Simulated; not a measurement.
# Ba3In2Br2O5, r2SCAN: a self-consistent calculation at fixed positions

Program: an electronic-structure code (development build), plane waves with its own PAW datasets. The cell matches entry 2002540 of the Crystallography Open Database, at 1.040 times its volume per atom.

## Input

Lengths are in Å, energies in eV and positions fractional. Keys for the starting density, mixing and convergence are left out.

```yaml
crystal:
  lattice:
    - [0.0, 4.309862, 0.0]
    - [4.309862, 0.0, 0.0]
    - [2.154931, 2.154931, -13.095513]
  atoms:
    - { symbol: Ba, position: [0.5, 0.5, 0.0] }
    - { symbol: Ba, position: [0.3448, 0.3448, 0.3104] }
    - { symbol: Ba, position: [0.6552, 0.6552, 0.6896] }
    - { symbol: In, position: [0.0794, 0.0794, 0.8412] }
    - { symbol: In, position: [0.9206, 0.9206, 0.1588] }
    - { symbol: Br, position: [0.2048, 0.2048, 0.5904] }
    - { symbol: Br, position: [0.7952, 0.7952, 0.4096] }
    - { symbol: O, position: [0.5896, 0.0896, 0.8208] }
    - { symbol: O, position: [0.0896, 0.5896, 0.8208] }
    - { symbol: O, position: [0.4104, 0.9104, 0.1792] }
    - { symbol: O, position: [0.9104, 0.4104, 0.1792] }
    - { symbol: O, position: [0.0, 0.0, 0.0] }
kpoints:
  mp_grid: { grid: [4, 4, 2], shift: [0.5, 0.5, 0.0] }
magnetization:
  spin_polarized: false
scf:
  occupations: { method: fermi_dirac }
  lower_state_search: "off"
hamiltonian:
  pseudopotentials: { kind: paw }
  xc: r2scan
basis:
  ecutwfc: 500
```

## Result

- Free energy: -37561.5513 eV per cell, -3130.1293 eV per atom (its zero depends on the PAW datasets)
- Energy extrapolated to zero smearing: -37561.5513 eV per cell
- Valence electrons: 100
- k-points at the start of the run: 12
- Spin: not polarised

Electrons near each atom are the smooth valence density's integral over a sphere (radii in Å: Ba 1.40, In 1.40, Br 1.40, O 0.95). The spheres may overlap, only waves up to 11 Å⁻¹ are summed, and the values aren't ionic charges.

| Atom | Electrons |
|---|---|
| Ba 1 | 7.29 |
| Ba 2 | 7.38 |
| Ba 3 | 7.38 |
| In 4 | 11.58 |
| In 5 | 11.58 |
| Br 6 | 6.16 |
| Br 7 | 6.16 |
| O 8 | 5.67 |
| O 9 | 5.67 |
| O 10 | 5.67 |
| O 11 | 5.67 |
| O 12 | 5.70 |

Long-wave Fourier components of the smooth valence density, as its integral over the cell times exp(-iG·r), in electrons:

| h k l | d, Å | Re | Im |
|---|---|---|---|
| 0 0 1 | 13.095 | 20.9 | 0.00 |
| 0 0 2 | 6.548 | -16.6 | 0.00 |
| 0 0 3 | 4.365 | -17.4 | 0.00 |
| 0 1 0 | 4.253 | 12.8 | 0.00 |
| 0 1 1 | 4.253 | 12.8 | 0.00 |
| 1 0 0 | 4.253 | 12.8 | 0.00 |
| 1 0 1 | 4.253 | 12.8 | 0.00 |
| 0 1 2 | 3.865 | 5.07 | 0.00 |
| 0 1 -1 | 3.865 | 5.07 | 0.00 |
| 1 0 2 | 3.865 | 5.07 | 0.00 |
| 1 0 -1 | 3.865 | 5.07 | 0.00 |
| 0 1 3 | 3.328 | -6.56 | 0.00 |
| 0 1 -2 | 3.328 | -6.56 | 0.00 |
| 1 0 3 | 3.328 | -6.56 | 0.00 |

This state isn't known to be the ground state.
